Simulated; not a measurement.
# HoV2Si2, r2SCANh: a self-consistent calculation at fixed positions

Program: an electronic-structure code (development build), plane waves with its own PAW datasets. The cell is a known structure type with other elements put in, at an estimated volume. It was generated, and needn't be a real material.

## Input

Lengths are in Å, energies in eV and positions fractional. Keys for the starting density, mixing and convergence are left out.

```yaml
crystal:
  lattice:
    - [0.0, 4.047902, 0.0]
    - [4.047902, 0.0, 0.0]
    - [2.023951, 2.023951, -4.851977]
  atoms:
    - { symbol: Ho, position: [0.0, 0.0, 0.0], spin: -4.0 }
    - { symbol: V, position: [0.75, 0.25, 0.5], spin: 2.0 }
    - { symbol: V, position: [0.25, 0.75, 0.5], spin: -2.0 }
    - { symbol: Si, position: [0.383, 0.383, 0.234], spin: 0.0 }
    - { symbol: Si, position: [0.617, 0.617, 0.766], spin: 0.0 }
kpoints:
  mp_grid: { grid: [5, 5, 4], shift: [0, 0, 0] }
magnetization:
  spin_polarized: true
scf:
  occupations: { method: fermi_dirac, width: 0.0379 }
hamiltonian:
  pseudopotentials: { kind: paw }
  xc: r2scanh
basis:
  ecutwfc: 500
```

## Result

- Free energy: -18443.1492 eV per cell, -3688.6298 eV per atom (its zero depends on the PAW datasets)
- Energy extrapolated to zero smearing: -18443.1480 eV per cell
- Valence electrons: 55
- k-points at the start of the run: 33
- Spin: collinear
- Total spin moment of the cell: about -4.1 μB

Electrons near each atom are the smooth valence density's integral over a sphere (radii in Å: Ho 1.40, V 1.40, Si 1.40). The spheres may overlap, only waves up to 11 Å⁻¹ are summed, and the values aren't ionic charges. The spin moments are the program's own, from other spheres that don't overlap.

| Atom | Electrons | Spin moment, μB |
|---|---|---|
| Ho 1 | 18.80 | -4.05 |
| V 2 | 12.51 | 1.23 |
| V 3 | 12.51 | -1.21 |
| Si 4 | 4.01 | 0.01 |
| Si 5 | 4.01 | 0.01 |

Long-wave Fourier components of the smooth valence density, as its integral over the cell times exp(-iG·r), in electrons:

| h k l | d, Å | Re | Im |
|---|---|---|---|
| 0 0 1 | 4.852 | -3.96 | 0.00 |
| 0 1 0 | 3.736 | 12.6 | 0.00 |
| 0 1 1 | 3.736 | 12.6 | 0.00 |
| 1 0 0 | 3.736 | 12.6 | 0.00 |
| 1 0 1 | 3.736 | 12.6 | 0.00 |
| 1 1 1 | 2.862 | -1.18 | 0.00 |
| 1 -1 0 | 2.862 | -1.18 | 0.00 |
| 0 1 2 | 2.527 | 12.4 | 0.00 |
| 0 1 -1 | 2.527 | 12.4 | 0.00 |
| 1 0 2 | 2.527 | 12.4 | 0.01 |
| 1 0 -1 | 2.527 | 12.4 | -0.01 |
| 1 1 0 | 2.465 | 25.7 | 0.00 |
| 1 1 2 | 2.465 | 25.7 | 0.00 |
| 1 -1 1 | 2.465 | 25.7 | 0.00 |

This state isn't known to be the ground state. A hybrid can settle in a wrong state on a partly filled d or f shell, so these values are doubtful.
